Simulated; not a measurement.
# LiCs2O6In, r2SCAN: a self-consistent calculation at fixed positions

Program: an electronic-structure code (development build), plane waves with its own PAW datasets. The cell is a known structure type with other elements put in, then strained and with its atoms displaced. It was generated, and needn't be a real material.

## Input

Lengths are in Å, energies in eV and positions fractional. Keys for the starting density, mixing and convergence are left out.

```yaml
crystal:
  lattice:
    - [2.993907, 5.163358, -0.009554]
    - [-3.000165, 5.166972, 6.8e-05]
    - [-0.007831, -0.004457, 4.909589]
  atoms:
    - { symbol: Li, position: [0.019573, 0.977024, 0.490754] }
    - { symbol: Cs, position: [0.3228, 0.350786, 0.277945] }
    - { symbol: Cs, position: [0.657808, 0.664073, 0.735412] }
    - { symbol: O, position: [0.112905, 0.173818, 0.77547] }
    - { symbol: O, position: [0.725733, 0.131078, 0.745132] }
    - { symbol: O, position: [0.120506, 0.726351, 0.745715] }
    - { symbol: O, position: [0.257291, 0.848093, 0.28373] }
    - { symbol: O, position: [0.890808, 0.857802, 0.230384] }
    - { symbol: O, position: [0.874185, 0.288111, 0.25005] }
    - { symbol: In, position: [0.981198, 0.001465, 0.990588] }
kpoints:
  mp_grid: { grid: [4, 4, 4], shift: [0.0, 0.0, 0.0] }
magnetization:
  spin_polarized: false
scf:
  occupations: { method: fermi_dirac }
  lower_state_search: "off"
hamiltonian:
  pseudopotentials: { kind: paw }
  xc: r2scan
total_charge: -1
basis:
  ecutwfc: 500
```

## Result

- Free energy: -20579.5109 eV per cell, -2057.9511 eV per atom (its zero depends on the PAW datasets)
- Energy extrapolated to zero smearing: -20579.3397 eV per cell
- Valence electrons: 71
- k-points at the start of the run: 36
- Spin: not polarised

Electrons near each atom are the smooth valence density's integral over a sphere (radii in Å: Li 1.40, Cs 1.40, O 0.95, In 1.40). The spheres may overlap, only waves up to 11 Å⁻¹ are summed, and the values aren't ionic charges.

| Atom | Electrons |
|---|---|
| Li 1 | 6.04 |
| Cs 2 | 6.77 |
| Cs 3 | 6.77 |
| O 4 | 5.60 |
| O 5 | 5.70 |
| O 6 | 5.66 |
| O 7 | 5.60 |
| O 8 | 5.79 |
| O 9 | 5.57 |
| In 10 | 13.82 |

Long-wave Fourier components of the smooth valence density, as its integral over the cell times exp(-iG·r), in electrons:

| h k l | d, Å | Re | Im |
|---|---|---|---|
| 0 1 0 | 5.187 | 16.9 | 0.48 |
| 1 0 0 | 5.182 | 22.1 | 0.54 |
| 1 1 0 | 5.165 | 19.9 | 2.00 |
| 0 0 1 | 4.910 | 6.23 | 0.66 |
| 1 0 -1 | 3.571 | 11.3 | 2.98 |
| 0 1 1 | 3.569 | 6.26 | -0.34 |
| 0 1 -1 | 3.562 | 7.55 | -2.09 |
| 1 1 -1 | 3.562 | 3.88 | 1.94 |
| 1 0 1 | 3.557 | 4.27 | 1.83 |
| 1 1 1 | 3.555 | 7.11 | -0.28 |
| 1 -1 0 | 2.997 | 8.69 | 1.44 |
| 1 2 0 | 2.987 | 7.67 | 4.80 |
| 2 1 0 | 2.984 | 10.3 | 1.45 |
| 0 2 0 | 2.594 | -5.66 | 1.60 |

This state isn't known to be the ground state.
